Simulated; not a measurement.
# BTe2, r2SCAN0: a self-consistent calculation at fixed positions

Program: an electronic-structure code (development build), plane waves with its own PAW datasets. The cell is a known structure type with other elements put in, then strained and with its atoms displaced. It was generated, and needn't be a real material.

## Input

Lengths are in Å, energies in eV and positions fractional. Keys for the starting density, mixing and convergence are left out.

```yaml
crystal:
  lattice:
    - [4.04307, 0.061582, 0.047858]
    - [-1.968204, 3.54375, -0.241254]
    - [0.075029, -0.393421, 6.483528]
  atoms:
    - { symbol: B, position: [0.004198, 0.962456, 0.007837] }
    - { symbol: Te, position: [0.328178, 0.702112, 0.272143] }
    - { symbol: Te, position: [0.648031, 0.327688, 0.761405] }
kpoints:
  mp_grid: { grid: [3, 3, 2], shift: [0, 0, 0] }
magnetization:
  spin_polarized: false
scf:
  occupations: { method: fermi_dirac, width: 0.0149 }
hamiltonian:
  pseudopotentials: { kind: paw }
  xc: r2scan0
basis:
  ecutwfc: 500
```

## Result

The hybrid ran on the mesh above. Its free energy and density were then corrected to a 5×5×3 mesh, by adding the change that an r2SCAN run showed between the two meshes.

- Free energy: -14141.5958 eV per cell, -4713.8653 eV per atom (its zero depends on the PAW datasets)
- Valence electrons: 35
- k-points at the start of the run: 10
- Spin: not polarised

Electrons near each atom are the smooth valence density's integral over a sphere (radii in Å: B 1.15, Te 1.40). The spheres may overlap, only waves up to 11 Å⁻¹ are summed, and the values aren't ionic charges.

| Atom | Electrons |
|---|---|
| B 1 | 1.96 |
| Te 2 | 13.82 |
| Te 3 | 13.84 |

Long-wave Fourier components of the smooth valence density, as its integral over the cell times exp(-iG·r), in electrons:

| h k l | d, Å | Re | Im |
|---|---|---|---|
| 0 0 1 | 6.446 | 1.50 | -0.03 |
| 1 0 0 | 3.562 | -9.85 | -0.90 |
| 0 1 0 | 3.553 | -6.69 | 1.13 |
| 1 -1 0 | 3.465 | -10.3 | -2.40 |
| 0 1 -1 | 3.285 | -17.0 | 0.18 |
| 0 0 2 | 3.223 | -18.0 | 3.99 |
| 1 0 -1 | 3.169 | 17.7 | 3.03 |
| 1 -1 1 | 3.162 | 17.4 | 0.63 |
| 1 0 1 | 3.069 | -14.5 | 0.38 |
| 0 1 1 | 2.963 | 18.1 | -3.20 |
| 1 -1 -1 | 2.953 | -13.1 | -4.23 |
| 0 1 -2 | 2.546 | 7.75 | 1.08 |
| 1 -1 2 | 2.462 | 8.50 | -0.61 |
| 1 0 -2 | 2.436 | 7.60 | 2.05 |

This state isn't known to be the ground state.
